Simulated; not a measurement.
# W4Sb10, r2SCAN: a self-consistent calculation at fixed positions

Program: an electronic-structure code (development build), plane waves with its own PAW datasets. The cell is a crystal's, with a point defect. It was generated, and needn't be a real material.

## Input

Lengths are in Å, energies in eV and positions fractional. Keys for the starting density, mixing and convergence are left out.

```yaml
crystal:
  lattice:
    - [4.030899, -0.012171, 0.021762]
    - [2.076317, -20.215276, 0.196243]
    - [-0.021762, 0.037064, -4.065189]
  atoms:
    - { symbol: W, position: [0.128534, 0.799527, 0.777861] }
    - { symbol: W, position: [0.906799, 0.196214, 0.232162] }
    - { symbol: Sb, position: [0.730331, 0.495196, 0.698205] }
    - { symbol: Sb, position: [0.292255, 0.502599, 0.223113] }
    - { symbol: W, position: [0.231819, 0.379737, 0.789842] }
    - { symbol: Sb, position: [0.666054, 0.607511, 0.244858] }
    - { symbol: Sb, position: [0.389391, 0.229612, 0.69206] }
    - { symbol: Sb, position: [0.638674, 0.756926, 0.242225] }
    - { symbol: Sb, position: [0.544404, 0.921058, 0.745855] }
    - { symbol: Sb, position: [0.452044, 0.077761, 0.272604] }
    - { symbol: W, position: [0.94303, 0.089461, 0.740836] }
    - { symbol: Sb, position: [0.972615, 0.92398, 0.255386] }
    - { symbol: Sb, position: [0.210752, 0.650104, 0.752276] }
    - { symbol: Sb, position: [0.828295, 0.346788, 0.276659] }
kpoints:
  mp_grid: { grid: [5, 1, 5], shift: [0.0, 0.5, 0.0] }
magnetization:
  spin_polarized: false
scf:
  occupations: { method: fermi_dirac }
  lower_state_search: "off"
hamiltonian:
  pseudopotentials: { kind: paw }
  xc: r2scan
basis:
  ecutwfc: 500
```

## Result

- Free energy: -106566.7431 eV per cell, -7611.9102 eV per atom (its zero depends on the PAW datasets)
- Energy extrapolated to zero smearing: -106566.5303 eV per cell
- Valence electrons: 206
- k-points at the start of the run: 13
- Spin: not polarised

Electrons near each atom are the smooth valence density's integral over a sphere (radii in Å: W 1.40, Sb 1.40). The spheres may overlap, only waves up to 11 Å⁻¹ are summed, and the values aren't ionic charges.

| Atom | Electrons |
|---|---|
| W 1 | 12.06 |
| W 2 | 12.16 |
| Sb 3 | 13.34 |
| Sb 4 | 13.37 |
| W 5 | 12.19 |
| Sb 6 | 13.27 |
| Sb 7 | 13.12 |
| Sb 8 | 13.09 |
| Sb 9 | 13.22 |
| Sb 10 | 13.20 |
| W 11 | 12.15 |
| Sb 12 | 13.21 |
| Sb 13 | 13.17 |
| Sb 14 | 13.18 |

Long-wave Fourier components of the smooth valence density, as its integral over the cell times exp(-iG·r), in electrons:

| h k l | d, Å | Re | Im |
|---|---|---|---|
| 0 1 0 | 20.206 | -6.09 | -0.81 |
| 0 2 0 | 10.103 | 3.57 | -3.60 |
| 0 3 0 | 6.736 | -11.2 | 2.13 |
| 0 4 0 | 5.052 | -8.61 | 2.98 |
| 0 0 1 | 4.064 | -3.93 | -3.87 |
| 0 5 0 | 4.041 | -10.5 | 9.65 |
| 1 1 0 | 4.013 | 3.93 | -2.83 |
| 1 0 0 | 4.008 | -2.62 | 3.86 |
| 0 1 -1 | 3.999 | -0.30 | 5.13 |
| 0 1 1 | 3.971 | -2.55 | 6.90 |
| 1 2 0 | 3.868 | -6.03 | 13.4 |
| 1 -1 0 | 3.855 | 6.00 | 9.24 |
| 0 2 -1 | 3.795 | 7.22 | 5.78 |
| 0 2 1 | 3.747 | -9.52 | -0.92 |

This state isn't known to be the ground state.
